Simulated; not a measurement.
# Ta8Lu4Si8, r2SCAN: a self-consistent calculation at fixed positions

Program: an electronic-structure code (development build), plane waves with its own PAW datasets. The cell is disordered. It was generated, and needn't be a real material.

## Input

Lengths are in Å, energies in eV and positions fractional. Keys for the starting density, mixing and convergence are left out.

```yaml
crystal:
  lattice:
    - [6.704371, -0.955356, 0.305112]
    - [0.189428, 6.409257, 0.165548]
    - [-0.028938, -0.164296, 8.201368]
  atoms:
    - { symbol: Ta, position: [0.507928, 0.292304, 0.34836] }
    - { symbol: Ta, position: [0.029411, 0.361626, 0.310443] }
    - { symbol: Ta, position: [0.052703, 0.386059, 0.915432] }
    - { symbol: Ta, position: [0.857423, 0.231625, 0.635199] }
    - { symbol: Ta, position: [0.170073, 0.56009, 0.60545] }
    - { symbol: Ta, position: [0.596993, 0.877861, 0.298441] }
    - { symbol: Ta, position: [0.789111, 0.62775, 0.509563] }
    - { symbol: Ta, position: [0.927064, 0.997902, 0.083927] }
    - { symbol: Lu, position: [0.395437, 0.562823, 0.089945] }
    - { symbol: Lu, position: [0.164516, 0.820301, 0.318993] }
    - { symbol: Lu, position: [0.633654, 0.230406, 0.94878] }
    - { symbol: Lu, position: [0.749924, 0.686786, 0.861156] }
    - { symbol: Si, position: [0.375435, 0.905235, 0.926987] }
    - { symbol: Si, position: [0.402499, 0.434953, 0.792161] }
    - { symbol: Si, position: [0.177842, 0.1358, 0.513729] }
    - { symbol: Si, position: [0.272353, 0.168816, 0.062244] }
    - { symbol: Si, position: [0.751115, 0.543085, 0.186558] }
    - { symbol: Si, position: [0.215249, 0.105231, 0.771921] }
    - { symbol: Si, position: [0.467619, 0.812347, 0.678013] }
    - { symbol: Si, position: [0.491357, 0.144846, 0.630039] }
kpoints:
  mp_grid: { grid: [3, 3, 3], shift: [0.5, 0.0, 0.0] }
magnetization:
  spin_polarized: false
scf:
  occupations: { method: fermi_dirac, width: 0.0297 }
  lower_state_search: "off"
hamiltonian:
  pseudopotentials: { kind: paw }
  xc: r2scan
basis:
  ecutwfc: 500
```

## Result

- Free energy: -143629.6544 eV per cell, -7181.4827 eV per atom (its zero depends on the PAW datasets)
- Energy extrapolated to zero smearing: -143629.6348 eV per cell
- Valence electrons: 236
- k-points at the start of the run: 14
- Spin: not polarised

Electrons near each atom are the smooth valence density's integral over a sphere (radii in Å: Ta 1.40, Lu 1.40, Si 1.40). The spheres may overlap, only waves up to 11 Å⁻¹ are summed, and the values aren't ionic charges.

| Atom | Electrons |
|---|---|
| Ta 1 | 11.26 |
| Ta 2 | 11.23 |
| Ta 3 | 11.58 |
| Ta 4 | 11.34 |
| Ta 5 | 11.41 |
| Ta 6 | 11.21 |
| Ta 7 | 11.25 |
| Ta 8 | 11.32 |
| Lu 9 | 23.53 |
| Lu 10 | 23.20 |
| Lu 11 | 23.45 |
| Lu 12 | 23.19 |
| Si 13 | 4.08 |
| Si 14 | 4.15 |
| Si 15 | 4.10 |
| Si 16 | 4.15 |
| Si 17 | 3.79 |
| Si 18 | 4.38 |
| Si 19 | 3.98 |
| Si 20 | 4.37 |

Long-wave Fourier components of the smooth valence density, as its integral over the cell times exp(-iG·r), in electrons:

| h k l | d, Å | Re | Im |
|---|---|---|---|
| 0 0 1 | 8.194 | 26.0 | -13.9 |
| 1 0 0 | 6.731 | -4.73 | 11.6 |
| 0 1 0 | 6.375 | -27.6 | 4.84 |
| 1 0 1 | 5.321 | -54.8 | 19.7 |
| 1 0 -1 | 5.089 | 7.97 | 13.0 |
| 0 1 1 | 5.058 | 7.26 | -21.7 |
| 0 1 -1 | 5.006 | -22.1 | 1.31 |
| 1 -1 0 | 4.908 | -5.04 | 0.66 |
| 1 1 0 | 4.392 | 14.0 | 8.69 |
| 1 -1 1 | 4.257 | 19.7 | 15.8 |
| 1 -1 -1 | 4.165 | 17.6 | 10.3 |
| 0 0 2 | 4.097 | 8.21 | 26.3 |
| 1 1 1 | 3.932 | 22.8 | -19.2 |
| 1 1 -1 | 3.813 | 6.97 | 39.4 |

This state isn't known to be the ground state.
